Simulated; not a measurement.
# Pb4F8, PBE: a self-consistent calculation at fixed positions

Program: an electronic-structure code (development build), plane waves with its own PAW datasets. The cell is a slab in vacuum. It was generated, and needn't be a real material.

## Input

Lengths are in Å, energies in eV and positions fractional. Keys for the starting density, mixing and convergence are left out.

```yaml
crystal:
  lattice:
    - [7.830268, 0.0, 0.0]
    - [-0.105426, -4.051055, 0.0]
    - [0.0, 0.0, 20.20287935]
  atoms:
    - { symbol: Pb, position: [0.070191, 0.177576, 0.54522937] }
    - { symbol: Pb, position: [0.90404, 0.680429, 0.3763372] }
    - { symbol: Pb, position: [0.579497, 0.723237, 0.55156136] }
    - { symbol: Pb, position: [0.395824, 0.210805, 0.39055728] }
    - { symbol: F, position: [0.08086, 0.211509, 0.43176484] }
    - { symbol: F, position: [0.903612, 0.75563, 0.51572863] }
    - { symbol: F, position: [0.594669, 0.718077, 0.36512675] }
    - { symbol: F, position: [0.385263, 0.156288, 0.58756534] }
    - { symbol: F, position: [0.80255, 0.108446, 0.62558209] }
    - { symbol: F, position: [0.139004, 0.655262, 0.63487325] }
    - { symbol: F, position: [0.301372, 0.70692, 0.474349] }
    - { symbol: F, position: [0.682304, 0.270437, 0.44624718] }
kpoints:
  mp_grid: { grid: [3, 5, 1], shift: [0.5, 0.0, 0.0] }
magnetization:
  spin_polarized: false
scf:
  occupations: { method: fermi_dirac }
hamiltonian:
  pseudopotentials: { kind: paw }
  xc: pbe
basis:
  ecutwfc: 420
efield:
  axis: 3
  dipole_correction: true
```

## Result

- Free energy: -54091.8320 eV per cell, -4507.6527 eV per atom (its zero depends on the PAW datasets)
- Energy extrapolated to zero smearing: -54091.7256 eV per cell
- Valence electrons: 112
- k-points at the start of the run: 8
- Spin: not polarised

Electrons near each atom are the smooth valence density's integral over a sphere (radii in Å: Pb 1.40, F 0.96). The spheres may overlap, only waves up to 11 Å⁻¹ are summed, and the values aren't ionic charges.

| Atom | Electrons |
|---|---|
| Pb 1 | 11.75 |
| Pb 2 | 11.68 |
| Pb 3 | 11.63 |
| Pb 4 | 11.68 |
| F 5 | 6.66 |
| F 6 | 6.67 |
| F 7 | 6.64 |
| F 8 | 6.60 |
| F 9 | 6.55 |
| F 10 | 6.49 |
| F 11 | 6.61 |
| F 12 | 6.61 |

Long-wave Fourier components of the smooth valence density, as its integral over the cell times exp(-iG·r), in electrons:

| h k l | d, Å | Re | Im |
|---|---|---|---|
| 0 0 1 | 20.203 | -93.4 | -6.90 |
| 0 0 2 | 10.101 | 48.4 | 8.09 |
| 1 0 0 | 7.828 | 3.21 | 1.01 |
| 1 0 1 | 7.299 | 0.87 | 4.81 |
| 1 0 -1 | 7.299 | -6.36 | -4.49 |
| 0 0 3 | 6.734 | -1.98 | -2.42 |
| 1 0 2 | 6.187 | -2.05 | -8.17 |
| 1 0 -2 | 6.187 | 6.07 | 3.02 |
| 1 0 3 | 5.105 | -1.52 | 5.88 |
| 1 0 -3 | 5.105 | -3.11 | 1.94 |
| 0 0 4 | 5.051 | -24.4 | -6.37 |
| 1 0 4 | 4.244 | 7.94 | 0.86 |
| 1 0 -4 | 4.244 | 0.38 | -5.98 |
| 0 1 0 | 4.051 | 3.70 | 2.23 |

This state isn't known to be the ground state.
